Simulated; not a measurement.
# Cl4Fe2, a composed functional: a self-consistent calculation at fixed positions

Program: an electronic-structure code (development build), plane waves with its own PAW datasets. The cell is a known structure type with other elements put in, at an estimated volume. It was generated, and needn't be a real material.

## Input

Lengths are in Å, energies in eV and positions fractional. Keys for the starting density, mixing and convergence are left out.

```yaml
crystal:
  lattice:
    - [0.0, 5.32934, 0.0]
    - [5.32934, 0.0, 0.0]
    - [2.66467, 2.66467, -5.099304]
  atoms:
    - { symbol: Cl, position: [0.375, 0.375, 0.75] }
    - { symbol: Cl, position: [0.625, 0.125, 0.25] }
    - { symbol: Cl, position: [0.875, 0.875, 0.75] }
    - { symbol: Cl, position: [0.125, 0.625, 0.25] }
    - { symbol: Fe, position: [0.0, 0.0, 0.0], spin: 4.0 }
    - { symbol: Fe, position: [0.75, 0.25, 0.5], spin: -4.0 }
kpoints:
  mp_grid: { grid: [4, 4, 4], shift: [0, 0, 0] }
magnetization:
  spin_polarized: true
scf:
  occupations: { method: fermi_dirac }
hamiltonian:
  pseudopotentials: { kind: paw }
  xc:
    exchange: pbe
    correlation: pbe
    exx: { coeff: 0.475, omega: 0.179 }
basis:
  ecutwfc: 420
```

## Result

- Free energy: -13289.1591 eV per cell, -2214.8599 eV per atom (its zero depends on the PAW datasets)
- Energy extrapolated to zero smearing: -13289.1591 eV per cell
- Valence electrons: 60
- k-points at the start of the run: 14
- Spin: collinear
- Total spin moment of the cell: about 0.0 μB

Electrons near each atom are the smooth valence density's integral over a sphere (radii in Å: Cl 1.28, Fe 1.40). The spheres may overlap, only waves up to 11 Å⁻¹ are summed, and the values aren't ionic charges. The spin moments are the program's own, from other spheres that don't overlap.

| Atom | Electrons | Spin moment, μB |
|---|---|---|
| Cl 1 | 6.36 | 0.00 |
| Cl 2 | 6.36 | 0.00 |
| Cl 3 | 6.36 | 0.00 |
| Cl 4 | 6.36 | 0.00 |
| Fe 5 | 15.36 | 3.55 |
| Fe 6 | 15.36 | -3.55 |

Long-wave Fourier components of the smooth valence density, as the integral over the cell of the density times exp(-iG·r), in electrons:

| h k l | d, Å | Re | Im |
|---|---|---|---|
| 0 1 0 | 4.723 | 13.5 | -13.5 |
| 0 1 1 | 4.723 | 13.5 | 13.5 |
| 1 0 0 | 4.723 | 13.5 | 13.5 |
| 1 0 1 | 4.723 | 13.5 | -13.5 |
| 1 1 0 | 3.031 | 22.7 | 14.4 |
| 1 1 2 | 3.031 | 22.7 | -14.4 |
| 1 -1 1 | 3.031 | 22.7 | 14.4 |
| 1 -1 -1 | 3.031 | 22.7 | -14.4 |
| 0 1 2 | 2.866 | 11.0 | -11.0 |
| 0 1 -1 | 2.866 | 11.0 | 11.0 |
| 1 0 2 | 2.866 | 11.0 | 11.0 |
| 1 0 -1 | 2.866 | 11.0 | -11.0 |
| 0 2 1 | 2.665 | 9.46 | 0.00 |
| 2 0 1 | 2.665 | 9.46 | 0.00 |

This state isn't known to be the ground state.
